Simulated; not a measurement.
# Cl6Rb2Se, r2SCAN: a self-consistent calculation at fixed positions

Program: an electronic-structure code (development build), plane waves with its own PAW datasets. The cell is a crystal's, with a point defect. It was generated, and needn't be a real material. It carries a charge of -1 e.

## Input

Lengths are in Å, energies in eV and positions fractional. Keys for the starting density, mixing and convergence are left out.

```yaml
crystal:
  lattice:
    - [-0.065864, 4.938572, 4.83059]
    - [4.941174, -0.088596, 4.853322]
    - [5.079109, 5.099239, -0.226531]
  atoms:
    - { symbol: Cl, position: [0.990368, 0.040851, 0.002895] }
    - { symbol: Rb, position: [0.211237, 0.245229, 0.269271] }
    - { symbol: Rb, position: [0.792568, 0.729044, 0.732865] }
    - { symbol: Cl, position: [0.736943, 0.265245, 0.253346] }
    - { symbol: Cl, position: [0.256419, 0.766823, 0.295622] }
    - { symbol: Cl, position: [0.232238, 0.749075, 0.765227] }
    - { symbol: Cl, position: [0.725751, 0.223634, 0.783038] }
    - { symbol: Cl, position: [0.241356, 0.238691, 0.766909] }
    - { symbol: Se, position: [0.774739, 0.786033, 0.243885] }
kpoints:
  mp_grid: { grid: [3, 3, 3], shift: [0.5, 0.5, 0.0] }
magnetization:
  spin_polarized: false
scf:
  occupations: { method: fermi_dirac, width: 0.1135 }
  lower_state_search: "off"
hamiltonian:
  pseudopotentials: { kind: paw }
  xc: r2scan
total_charge: -1
basis:
  ecutwfc: 500
```

## Result

- Free energy: -18537.3409 eV per cell, -2059.7045 eV per atom (its zero depends on the PAW datasets)
- Energy extrapolated to zero smearing: -18537.1697 eV per cell
- Valence electrons: 77
- k-points at the start of the run: 14
- Spin: not polarised

Electrons near each atom are the smooth valence density's integral over a sphere (radii in Å: Cl 1.28, Rb 1.40, Se 1.40). The spheres may overlap, only waves up to 11 Å⁻¹ are summed, and the values aren't ionic charges.

| Atom | Electrons |
|---|---|
| Cl 1 | 6.19 |
| Rb 2 | 7.48 |
| Rb 3 | 7.47 |
| Cl 4 | 6.15 |
| Cl 5 | 6.16 |
| Cl 6 | 6.14 |
| Cl 7 | 6.17 |
| Cl 8 | 6.25 |
| Se 9 | 14.88 |

Long-wave Fourier components of the smooth valence density, as the integral over the cell of the density times exp(-iG·r), in electrons:

| h k l | d, Å | Re | Im |
|---|---|---|---|
| 0 0 1 | 5.999 | 5.23 | -8.42 |
| 0 1 0 | 5.783 | 9.34 | 6.72 |
| 1 0 0 | 5.749 | 10.7 | 8.35 |
| 1 1 1 | 5.646 | 5.60 | 6.79 |
| 1 0 1 | 5.058 | 11.8 | 1.08 |
| 0 1 1 | 5.040 | 11.0 | -6.37 |
| 1 1 0 | 4.948 | -3.93 | 4.04 |
| 0 1 -1 | 3.627 | -1.62 | 0.07 |
| 1 0 -1 | 3.604 | -2.87 | 3.18 |
| 1 1 2 | 3.593 | 13.5 | -0.48 |
| 1 -1 0 | 3.548 | 12.3 | -0.33 |
| 1 2 1 | 3.462 | -1.64 | 5.05 |
| 2 1 1 | 3.453 | -1.10 | 6.79 |
| 1 0 2 | 3.109 | 4.55 | -7.85 |

This state isn't known to be the ground state.
